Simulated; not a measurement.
# Yb2MgBiBr2, r2SCAN: a self-consistent calculation at fixed positions

Program: an electronic-structure code (development build), plane waves with its own PAW datasets. The cell is a crystal's, with a point defect. It was generated, and needn't be a real material.

## Input

Lengths are in Å, energies in eV and positions fractional. Keys for the starting density, mixing and convergence are left out.

```yaml
crystal:
  lattice:
    - [-3.57601, 7.083028, 3.444784]
    - [3.590866, 0.009141, 3.441358]
    - [3.50272, 3.456225, 0.097288]
  atoms:
    - { symbol: Yb, position: [0.124067, 0.41452, 0.231881] }
    - { symbol: Yb, position: [0.642472, 0.868696, 0.258202] }
    - { symbol: Mg, position: [0.238385, 0.739587, 0.512684] }
    - { symbol: Bi, position: [0.748497, 0.22439, 0.519647] }
    - { symbol: Br, position: [0.997566, 0.008344, 0.020225] }
    - { symbol: Br, position: [0.506588, 0.511704, 0.973551] }
kpoints:
  mp_grid: { grid: [3, 5, 5], shift: [0.0, 0.5, 0.0] }
magnetization:
  spin_polarized: false
scf:
  occupations: { method: fermi_dirac }
  lower_state_search: standard
hamiltonian:
  pseudopotentials: { kind: paw }
  xc: r2scan
basis:
  ecutwfc: 500
```

## Result

- Free energy: -47537.3211 eV per cell, -7922.8868 eV per atom (its zero depends on the PAW datasets)
- Energy extrapolated to zero smearing: -47537.2073 eV per cell
- Valence electrons: 87
- k-points at the start of the run: 38
- Spin: not polarised

Electrons near each atom are the smooth valence density's integral over a sphere (radii in Å: Yb 1.40, Mg 1.40, Bi 1.40, Br 1.40). The spheres may overlap, only waves up to 11 Å⁻¹ are summed, and the values aren't ionic charges.

| Atom | Electrons |
|---|---|
| Yb 1 | 22.10 |
| Yb 2 | 22.12 |
| Mg 3 | 8.95 |
| Bi 4 | 13.17 |
| Br 5 | 6.15 |
| Br 6 | 6.13 |

Long-wave Fourier components of the smooth valence density, as its integral over the cell times exp(-iG·r), in electrons:

| h k l | d, Å | Re | Im |
|---|---|---|---|
| 1 0 0 | 8.090 | 2.47 | 6.55 |
| 0 1 1 | 4.267 | 1.16 | 3.07 |
| 1 0 1 | 4.138 | 2.56 | -7.45 |
| 0 1 0 | 4.123 | -2.35 | 1.86 |
| 1 1 1 | 4.059 | -5.09 | 36.2 |
| 2 0 0 | 4.045 | -13.7 | -39.0 |
| 1 -1 0 | 4.041 | -11.6 | 39.0 |
| 0 0 1 | 3.908 | -8.54 | -35.2 |
| 1 -1 -1 | 3.541 | -11.4 | -0.13 |
| 2 0 1 | 3.495 | -10.9 | 2.04 |
| 1 1 0 | 3.392 | -11.3 | 7.55 |
| 2 -1 0 | 3.257 | -8.08 | 5.27 |
| 2 1 1 | 3.211 | -1.60 | -0.34 |
| 1 0 -1 | 3.114 | 0.58 | -0.70 |

This state isn't known to be the ground state.
